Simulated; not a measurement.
# Ti4O6, a composed functional +U: a self-consistent calculation at fixed positions

Program: an electronic-structure code (development build), plane waves with its own PAW datasets. The cell is strained, with displaced atoms. It was generated, and needn't be a real material.

## Input

Lengths are in Å, energies in eV and positions fractional. Keys for the starting density, mixing and convergence are left out.

```yaml
crystal:
  lattice:
    - [5.66226554, -0.00942522, 0.04204119]
    - [3.09008025, 4.62665687, 0.05308367]
    - [3.12809626, 1.66097473, 4.29400938]
  atoms:
    - { symbol: Ti, position: [0.1014627, 0.0840406, 0.11009663] }
    - { symbol: Ti, position: [0.40826678, 0.40046665, 0.3888646] }
    - { symbol: Ti, position: [0.91285234, 0.89453649, 0.88338142] }
    - { symbol: Ti, position: [0.60906436, 0.61531121, 0.58921757] }
    - { symbol: O, position: [0.71113395, 0.80146249, 0.24838318] }
    - { symbol: O, position: [0.25751808, 0.70118498, 0.78821225] }
    - { symbol: O, position: [0.81276332, 0.23103072, 0.70229241] }
    - { symbol: O, position: [0.31278496, 0.20137843, 0.74055934] }
    - { symbol: O, position: [0.74135364, 0.30797815, 0.19923638] }
    - { symbol: O, position: [0.19733581, 0.74529278, 0.31730694] }
kpoints:
  mp_grid: { grid: [4, 4, 4], shift: [0.0, 0.0, 0.0] }
magnetization:
  spin_polarized: false
scf:
  occupations: { method: fermi_dirac }
  lower_state_search: "off"
hamiltonian:
  pseudopotentials: { kind: paw }
  xc: { exchange: rpw86, correlation: none }
  hubbard:
    projectors: all-electron-ortho-atomic
    sites:
      - { species: Ti, l: d, u_eff: 3.68 }
      - { species: O, l: p, u_eff: 2.11 }
basis:
  ecutwfc: 420
```

## Result

- Free energy: -13337.9425 eV per cell, -1333.7942 eV per atom (its zero depends on the PAW datasets)
- Energy extrapolated to zero smearing: -13337.9180 eV per cell
- Valence electrons: 84
- k-points at the start of the run: 36
- Spin: not polarised

Electrons near each atom are the smooth valence density's integral over a sphere (radii in Å: Ti 1.40, O 0.95). The spheres may overlap, only waves up to 11 Å⁻¹ are summed, and the values aren't ionic charges.

| Atom | Electrons |
|---|---|
| Ti 1 | 14.57 |
| Ti 2 | 15.59 |
| Ti 3 | 15.38 |
| Ti 4 | 14.79 |
| O 5 | 6.43 |
| O 6 | 6.34 |
| O 7 | 6.34 |
| O 8 | 6.29 |
| O 9 | 6.36 |
| O 10 | 6.44 |

Eigenvalues of the Hubbard occupation matrices (for one spin):

- Ti 1 3d: 0.10 0.14 0.28 0.29 0.51
- Ti 2 3d: 0.14 0.16 0.31 0.33 0.42
- Ti 3 3d: 0.13 0.17 0.30 0.33 0.42
- Ti 4 3d: 0.11 0.15 0.28 0.31 0.48
- O 5 2p: 0.75 0.83 0.85
- O 6 2p: 0.76 0.84 0.86
- O 7 2p: 0.76 0.83 0.86
- O 8 2p: 0.76 0.84 0.86
- O 9 2p: 0.76 0.84 0.86
- O 10 2p: 0.76 0.83 0.85

Long-wave Fourier components of the smooth valence density, as its integral over the cell times exp(-iG·r), in electrons:

| h k l | d, Å | Re | Im |
|---|---|---|---|
| 1 1 1 | 4.711 | 0.31 | -0.49 |
| 1 0 0 | 4.382 | 0.30 | 0.23 |
| 0 1 0 | 4.304 | 1.11 | 1.76 |
| 0 0 1 | 4.260 | -1.97 | -0.35 |
| 1 0 1 | 3.844 | 19.2 | 0.91 |
| 0 1 1 | 3.813 | 17.8 | 0.73 |
| 1 1 0 | 3.786 | 20.2 | 0.71 |
| 2 1 1 | 2.823 | -30.4 | 2.74 |
| 1 2 1 | 2.769 | -30.2 | 0.94 |
| 1 1 2 | 2.768 | -30.7 | -0.99 |
| 1 -1 0 | 2.650 | 17.8 | -1.45 |
| 1 0 -1 | 2.611 | 16.4 | -1.12 |
| 0 1 -1 | 2.587 | 16.9 | -2.13 |
| 2 1 2 | 2.415 | 0.77 | -0.17 |

This state isn't known to be the ground state.
